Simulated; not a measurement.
# GdPd2Al3, PBE: a self-consistent calculation at fixed positions

Program: an electronic-structure code (development build), plane waves with its own PAW datasets. The cell is strained, with displaced atoms. It was generated, and needn't be a real material.

## Input

Lengths are in Å, energies in eV and positions fractional. Keys for the starting density, mixing and convergence are left out.

```yaml
crystal:
  lattice:
    - [5.657813, -0.092363, 0.037068]
    - [-2.908896, 4.647333, 0.026413]
    - [0.02883, 0.040367, 4.3644]
  atoms:
    - { symbol: Gd, position: [0.022013, 0.002396, 0.986151] }
    - { symbol: Pd, position: [0.315447, 0.654051, 0.016376] }
    - { symbol: Pd, position: [0.665107, 0.340431, 0.039265] }
    - { symbol: Al, position: [0.492229, 0.998515, 0.521739] }
    - { symbol: Al, position: [0.512983, 0.503824, 0.504622] }
    - { symbol: Al, position: [0.004854, 0.492696, 0.495229] }
kpoints:
  mp_grid: { grid: [4, 4, 4], shift: [0.5, 0.0, 0.0] }
magnetization:
  spin_polarized: false
scf:
  occupations: { method: fermi_dirac }
  lower_state_search: "off"
hamiltonian:
  pseudopotentials: { kind: paw }
  xc: pbe
basis:
  ecutwfc: 420
```

## Result

- Free energy: -24887.9172 eV per cell, -4147.9862 eV per atom (its zero depends on the PAW datasets)
- Energy extrapolated to zero smearing: -24887.4473 eV per cell
- Valence electrons: 63
- k-points at the start of the run: 32
- Spin: not polarised

Electrons near each atom are the smooth valence density's integral over a sphere (radii in Å: Gd 1.40, Pd 1.40, Al 1.40). The spheres may overlap, only waves up to 11 Å⁻¹ are summed, and the values aren't ionic charges.

| Atom | Electrons |
|---|---|
| Gd 1 | 15.78 |
| Pd 2 | 17.37 |
| Pd 3 | 17.38 |
| Al 4 | 2.20 |
| Al 5 | 2.14 |
| Al 6 | 2.22 |

Long-wave Fourier components of the smooth valence density, as its integral over the cell times exp(-iG·r), in electrons:

| h k l | d, Å | Re | Im |
|---|---|---|---|
| 1 -1 0 | 4.892 | -2.40 | -2.45 |
| 1 0 0 | 4.746 | -1.29 | -2.78 |
| 0 1 0 | 4.599 | -4.07 | -0.51 |
| 0 0 1 | 4.364 | 37.8 | -3.70 |
| 1 -1 1 | 3.259 | -1.65 | 1.36 |
| 1 -1 -1 | 3.254 | 1.37 | -4.58 |
| 1 0 1 | 3.247 | 2.30 | 0.39 |
| 0 1 1 | 3.196 | -3.11 | 3.27 |
| 1 0 -1 | 3.178 | -0.92 | -5.31 |
| 0 1 -1 | 3.135 | -0.19 | -3.47 |
| 2 -1 0 | 2.828 | 31.2 | -0.10 |
| 1 -2 0 | 2.734 | 30.7 | -0.49 |
| 1 1 0 | 2.658 | 29.7 | 0.18 |
| 2 -2 0 | 2.446 | -1.31 | -3.00 |

This state isn't known to be the ground state.
